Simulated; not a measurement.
# ScAu2, r2SCAN: a self-consistent calculation at fixed positions

Program: an electronic-structure code (development build), plane waves with its own PAW datasets. The cell is a crystal's, with a point defect. It was generated, and needn't be a real material.

## Input

Lengths are in Å, energies in eV and positions fractional. Keys for the starting density, mixing and convergence are left out.

```yaml
crystal:
  lattice:
    - [0.008369, 3.363965, 3.378812]
    - [3.374441, 0.015827, 3.371354]
    - [3.398975, 3.38104, -0.008707]
  atoms:
    - { symbol: Sc, position: [0.498577, 0.499794, 0.527075] }
    - { symbol: Au, position: [0.251804, 0.24479, 0.253566] }
    - { symbol: Au, position: [0.722505, 0.749189, 0.771105] }
kpoints:
  mp_grid: { grid: [5, 5, 5], shift: [0.0, 0.0, 0.0] }
magnetization:
  spin_polarized: false
scf:
  occupations: { method: fermi_dirac }
  lower_state_search: "off"
hamiltonian:
  pseudopotentials: { kind: paw }
  xc: r2scan
basis:
  ecutwfc: 500
```

## Result

- Free energy: -28468.7289 eV per cell, -9489.5763 eV per atom (its zero depends on the PAW datasets)
- Energy extrapolated to zero smearing: -28468.6910 eV per cell
- Valence electrons: 49
- k-points at the start of the run: 63
- Spin: not polarised

Electrons near each atom are the smooth valence density's integral over a sphere (radii in Å: Sc 1.40, Au 1.40). The spheres may overlap, only waves up to 11 Å⁻¹ are summed, and the values aren't ionic charges.

| Atom | Electrons |
|---|---|
| Sc 1 | 9.32 |
| Au 2 | 17.79 |
| Au 3 | 17.79 |

Long-wave Fourier components of the smooth valence density, as its integral over the cell times exp(-iG·r), in electrons:

| h k l | d, Å | Re | Im |
|---|---|---|---|
| 0 0 1 | 3.917 | -5.80 | 1.14 |
| 1 1 1 | 3.904 | -6.69 | 1.20 |
| 1 0 0 | 3.891 | -10.0 | -0.28 |
| 0 1 0 | 3.879 | -7.02 | 0.00 |
| 0 1 1 | 3.382 | -19.0 | 0.34 |
| 1 1 0 | 3.379 | -18.8 | -2.51 |
| 1 0 1 | 3.365 | -19.0 | -1.21 |
| 1 1 2 | 2.397 | 23.2 | -2.65 |
| 1 0 -1 | 2.396 | 23.0 | 3.77 |
| 1 2 1 | 2.385 | 23.3 | -0.04 |
| 0 1 -1 | 2.385 | 23.2 | 2.62 |
| 2 1 1 | 2.384 | 23.1 | 1.11 |
| 1 -1 0 | 2.374 | 23.1 | 1.16 |
| 0 1 2 | 2.047 | -5.69 | 1.64 |

This state isn't known to be the ground state.
